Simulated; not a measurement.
# Mn2Cr4O8, PBE: a self-consistent calculation at fixed positions

Program: an electronic-structure code (development build), plane waves with its own PAW datasets. The cell is strained, with displaced atoms. It was generated, and needn't be a real material.

## Input

Lengths are in Å, energies in eV and positions fractional. Keys for the starting density, mixing and convergence are left out.

```yaml
crystal:
  lattice:
    - [-0.01025, 4.251342, 4.224517]
    - [4.163618, 0.053825, 4.160442]
    - [4.186212, 4.20986, 0.031231]
  atoms:
    - { symbol: Mn, position: [0.976903, 0.999521, 0.014915] }
    - { symbol: Mn, position: [0.229517, 0.257701, 0.270366] }
    - { symbol: Cr, position: [0.620888, 0.628923, 0.624438] }
    - { symbol: Cr, position: [0.137654, 0.618497, 0.634559] }
    - { symbol: Cr, position: [0.605868, 0.639739, 0.117953] }
    - { symbol: Cr, position: [0.600963, 0.131319, 0.614077] }
    - { symbol: O, position: [0.411876, 0.377122, 0.39156] }
    - { symbol: O, position: [0.409762, 0.86505, 0.844913] }
    - { symbol: O, position: [0.393575, 0.368811, 0.835614] }
    - { symbol: O, position: [0.84924, 0.427969, 0.852295] }
    - { symbol: O, position: [0.827402, 0.390685, 0.385823] }
    - { symbol: O, position: [0.87963, 0.850386, 0.848346] }
    - { symbol: O, position: [0.386497, 0.827367, 0.407375] }
    - { symbol: O, position: [0.880248, 0.879303, 0.395258] }
kpoints:
  mp_grid: { grid: [4, 4, 4], shift: [0.5, 0.0, 0.0] }
magnetization:
  spin_polarized: false
scf:
  occupations: { method: fermi_dirac }
  lower_state_search: "off"
hamiltonian:
  pseudopotentials: { kind: paw }
  xc: pbe
basis:
  ecutwfc: 420
```

## Result

- Free energy: -25844.5862 eV per cell, -1846.0419 eV per atom (its zero depends on the PAW datasets)
- Energy extrapolated to zero smearing: -25844.1579 eV per cell
- Valence electrons: 134
- k-points at the start of the run: 32
- Spin: not polarised

Electrons near each atom are the smooth valence density's integral over a sphere (radii in Å: Mn 1.40, Cr 1.40, O 0.95). The spheres may overlap, only waves up to 11 Å⁻¹ are summed, and the values aren't ionic charges.

| Atom | Electrons |
|---|---|
| Mn 1 | 14.73 |
| Mn 2 | 14.47 |
| Cr 3 | 14.29 |
| Cr 4 | 14.34 |
| Cr 5 | 14.09 |
| Cr 6 | 14.70 |
| O 7 | 5.82 |
| O 8 | 5.74 |
| O 9 | 5.72 |
| O 10 | 5.72 |
| O 11 | 5.71 |
| O 12 | 5.71 |
| O 13 | 5.75 |
| O 14 | 5.72 |

Long-wave Fourier components of the smooth valence density, as the integral over the cell of the density times exp(-iG·r), in electrons:

| h k l | d, Å | Re | Im |
|---|---|---|---|
| 1 0 0 | 4.879 | -9.16 | 6.43 |
| 1 1 1 | 4.863 | -6.19 | -8.38 |
| 0 0 1 | 4.815 | -9.98 | 7.51 |
| 0 1 0 | 4.780 | -7.37 | 7.44 |
| 1 0 1 | 4.203 | 4.17 | 0.09 |
| 0 1 1 | 4.180 | -1.39 | 0.86 |
| 1 1 0 | 4.176 | 1.25 | 0.85 |
| 2 1 1 | 2.997 | 21.1 | 8.97 |
| 1 1 2 | 2.968 | 21.3 | -2.02 |
| 1 0 -1 | 2.966 | 20.7 | 6.09 |
| 1 -1 0 | 2.959 | 21.4 | 1.56 |
| 1 2 1 | 2.943 | 21.5 | -1.86 |
| 0 1 -1 | 2.929 | 21.5 | 4.74 |
| 2 1 2 | 2.548 | 16.8 | -21.6 |

This state isn't known to be the ground state. Spin polarisation was switched off, and a magnetic state may lie much lower.
